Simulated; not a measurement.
# Ni2S2Sb, r2SCAN: a self-consistent calculation at fixed positions

Program: an electronic-structure code (development build), plane waves with its own PAW datasets. The cell is a known structure type with other elements put in, at an estimated volume. It was generated, and needn't be a real material.

## Input

Lengths are in Å, energies in eV and positions fractional. Keys for the starting density, mixing and convergence are left out.

```yaml
crystal:
  lattice:
    - [0.0, 3.769245, 0.0]
    - [3.769245, 0.0, 0.0]
    - [1.884622, 1.884622, -6.346685]
  atoms:
    - { symbol: Ni, position: [0.75, 0.25, 0.5] }
    - { symbol: Ni, position: [0.25, 0.75, 0.5] }
    - { symbol: S, position: [0.36, 0.36, 0.28] }
    - { symbol: S, position: [0.64, 0.64, 0.72] }
    - { symbol: Sb, position: [0.0, 0.0, 0.0] }
kpoints:
  mp_grid: { grid: [5, 5, 3], shift: [0.0, 0.0, 0.0] }
magnetization:
  spin_polarized: false
scf:
  occupations: { method: fermi_dirac }
  lower_state_search: "off"
hamiltonian:
  pseudopotentials: { kind: paw }
  xc: r2scan
basis:
  ecutwfc: 500
```

## Result

- Free energy: -20001.0417 eV per cell, -4000.2083 eV per atom (its zero depends on the PAW datasets)
- Energy extrapolated to zero smearing: -20000.9616 eV per cell
- Valence electrons: 63
- k-points at the start of the run: 24
- Spin: not polarised

Electrons near each atom are the smooth valence density's integral over a sphere (radii in Å: Ni 1.38, S 1.32, Sb 1.40). The spheres may overlap, only waves up to 11 Å⁻¹ are summed, and the values aren't ionic charges.

| Atom | Electrons |
|---|---|
| Ni 1 | 17.79 |
| Ni 2 | 17.79 |
| S 3 | 5.36 |
| S 4 | 5.36 |
| Sb 5 | 12.78 |

Long-wave Fourier components of the smooth valence density, as its integral over the cell times exp(-iG·r), in electrons:

| h k l | d, Å | Re | Im |
|---|---|---|---|
| 0 0 1 | 6.347 | -22.4 | 0.00 |
| 0 1 1 | 3.613 | 5.72 | 0.00 |
| 1 0 1 | 3.613 | 5.72 | 0.00 |
| 0 1 0 | 3.613 | 5.72 | 0.00 |
| 1 0 0 | 3.613 | 5.72 | 0.00 |
| 0 0 2 | 3.173 | 31.9 | 0.00 |
| 0 1 2 | 2.814 | 12.3 | 0.00 |
| 0 1 -1 | 2.814 | 12.3 | 0.00 |
| 1 0 2 | 2.814 | 12.3 | 0.00 |
| 1 0 -1 | 2.814 | 12.3 | 0.00 |
| 1 1 1 | 2.665 | -13.6 | 0.00 |
| 1 -1 0 | 2.665 | -13.6 | 0.00 |
| 1 1 0 | 2.457 | 31.1 | 0.00 |
| 1 1 2 | 2.457 | 31.1 | 0.00 |

This state isn't known to be the ground state.
